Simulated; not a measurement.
# Y4H7, PBE: a self-consistent calculation at fixed positions

Program: an electronic-structure code (development build), plane waves with its own PAW datasets. The cell is a crystal's, with a point defect. It was generated, and needn't be a real material. It carries a charge of +2 e.

## Input

Lengths are in Å, energies in eV and positions fractional. Keys for the starting density, mixing and convergence are left out.

```yaml
crystal:
  lattice:
    - [-2.595639, 5.190013, 2.58826]
    - [2.597838, -2.594216, 5.177137]
    - [2.589423, 2.590679, 0.002439]
  atoms:
    - { symbol: "Y", position: [0.980612, 0.021579, 0.046445] }
    - { symbol: "Y", position: [0.01696, 0.546351, 0.495436] }
    - { symbol: "Y", position: [0.530149, 0.736573, 0.764181] }
    - { symbol: "Y", position: [0.485461, 0.220029, 0.279801] }
    - { symbol: H, position: [0.103732, 0.148146, 0.505207] }
    - { symbol: H, position: [0.11896, 0.698357, 0.96234] }
    - { symbol: H, position: [0.599632, 0.896672, 0.194547] }
    - { symbol: H, position: [0.603495, 0.438801, 0.63054] }
    - { symbol: H, position: [0.415182, 0.083226, 0.775434] }
    - { symbol: H, position: [0.862006, 0.31194, 0.105342] }
    - { symbol: H, position: [0.859549, 0.808135, 0.604207] }
kpoints:
  mp_grid: { grid: [3, 3, 5], shift: [0.0, 0.0, 0.5] }
magnetization:
  spin_polarized: false
scf:
  occupations: { method: fermi_dirac }
hamiltonian:
  pseudopotentials: { kind: paw }
  xc: pbe
total_charge: 2
basis:
  ecutwfc: 420
```

## Result

- Free energy: -15529.8625 eV per cell, -1411.8057 eV per atom (its zero depends on the PAW datasets)
- Energy extrapolated to zero smearing: -15529.7848 eV per cell
- Valence electrons: 49
- k-points at the start of the run: 23
- Spin: not polarised

Electrons near each atom are the smooth valence density's integral over a sphere (radii in Å: Y 1.40, H 0.66). The spheres may overlap, only waves up to 11 Å⁻¹ are summed, and the values aren't ionic charges.

| Atom | Electrons |
|---|---|
| Y 1 | 8.78 |
| Y 2 | 8.72 |
| Y 3 | 8.85 |
| Y 4 | 8.80 |
| H 5 | 0.70 |
| H 6 | 0.69 |
| H 7 | 0.70 |
| H 8 | 0.68 |
| H 9 | 0.71 |
| H 10 | 0.67 |
| H 11 | 0.73 |

Long-wave Fourier components of the smooth valence density, as the integral over the cell of the density times exp(-iG·r), in electrons:

| h k l | d, Å | Re | Im |
|---|---|---|---|
| 0 1 0 | 6.247 | 2.17 | 1.33 |
| 1 0 0 | 5.987 | 0.41 | 1.90 |
| 1 -1 0 | 4.763 | 1.08 | -0.66 |
| 1 1 0 | 3.985 | -2.71 | 1.97 |
| 1 0 1 | 3.504 | -0.39 | -1.16 |
| 0 0 1 | 3.502 | -1.00 | -0.91 |
| 0 1 1 | 3.125 | -1.07 | -3.29 |
| 1 -1 1 | 3.124 | -0.42 | 5.81 |
| 0 2 0 | 3.123 | -1.53 | -6.92 |
| 1 -2 0 | 2.995 | 19.7 | 1.71 |
| 2 0 0 | 2.993 | 20.9 | -1.59 |
| 1 1 1 | 2.992 | 19.3 | -3.25 |
| 0 1 -1 | 2.988 | 19.7 | 2.64 |
| 2 -1 0 | 2.907 | -2.70 | 2.75 |

This state isn't known to be the ground state.
